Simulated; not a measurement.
# Zn2, a composed functional: a self-consistent calculation at fixed positions

Program: an electronic-structure code (development build), plane waves with its own PAW datasets. The system is an isolated atom, molecule or cluster in a periodic box.

## Input

Lengths are in Å, energies in eV and positions fractional. Keys for the starting density, mixing and convergence are left out.

```yaml
crystal:
  lattice:
    - [12.621966, 0.0, 0.0]
    - [0.0, 11.215416, 0.0]
    - [0.0, 0.0, 13.393559]
  atoms:
    - { symbol: Zn, position: [0.592964, 0.72853, 0.348953] }
    - { symbol: Zn, position: [0.458042, 0.68894, 0.527525] }
kpoints:
  mp_grid: { grid: [1, 1, 1], shift: [0.0, 0.0, 0.0] }
magnetization:
  spin_polarized: false
scf:
  occupations: { method: gaussian, width: 0.0189 }
  lower_state_search: "off"
hamiltonian:
  pseudopotentials: { kind: paw }
  xc: { exchange: r2scan, correlation: pbe }
basis:
  ecutwfc: 500
```

## Result

- Free energy: -6646.6464 eV per cell, -3323.3232 eV per atom (its zero depends on the PAW datasets)
- Energy extrapolated to zero smearing: -6646.6464 eV per cell
- Valence electrons: 24
- k-points at the start of the run: 1
- Spin: not polarised

Electrons near each atom are the smooth valence density's integral over a sphere (radii in Å: Zn 1.40). The spheres may overlap, only waves up to 11 Å⁻¹ are summed, and the values aren't ionic charges.

| Atom | Electrons |
|---|---|
| Zn 1 | 10.84 |
| Zn 2 | 10.84 |

Long-wave Fourier components of the smooth valence density, as its integral over the cell times exp(-iG·r), in electrons:

| h k l | d, Å | Re | Im |
|---|---|---|---|
| 0 0 1 | 13.394 | -18.4 | -7.50 |
| 1 0 0 | 12.622 | -21.0 | 3.40 |
| 0 1 0 | 11.215 | -5.91 | 22.3 |
| 1 0 1 | 9.186 | 22.1 | 5.12 |
| 1 0 -1 | 9.186 | 10.7 | -6.56 |
| 0 1 1 | 8.599 | 12.4 | -16.4 |
| 0 1 -1 | 8.599 | -2.26 | -17.4 |
| 1 1 0 | 8.384 | 1.91 | -19.2 |
| 1 -1 0 | 8.384 | 8.82 | 19.8 |
| 1 1 1 | 7.106 | -10.4 | 19.6 |
| 1 1 -1 | 7.106 | 2.80 | 9.42 |
| 1 -1 1 | 7.106 | -0.68 | -21.4 |
| 1 -1 -1 | 7.106 | -10.4 | -9.98 |
| 0 0 2 | 6.697 | 6.77 | 6.64 |

This state isn't known to be the ground state.
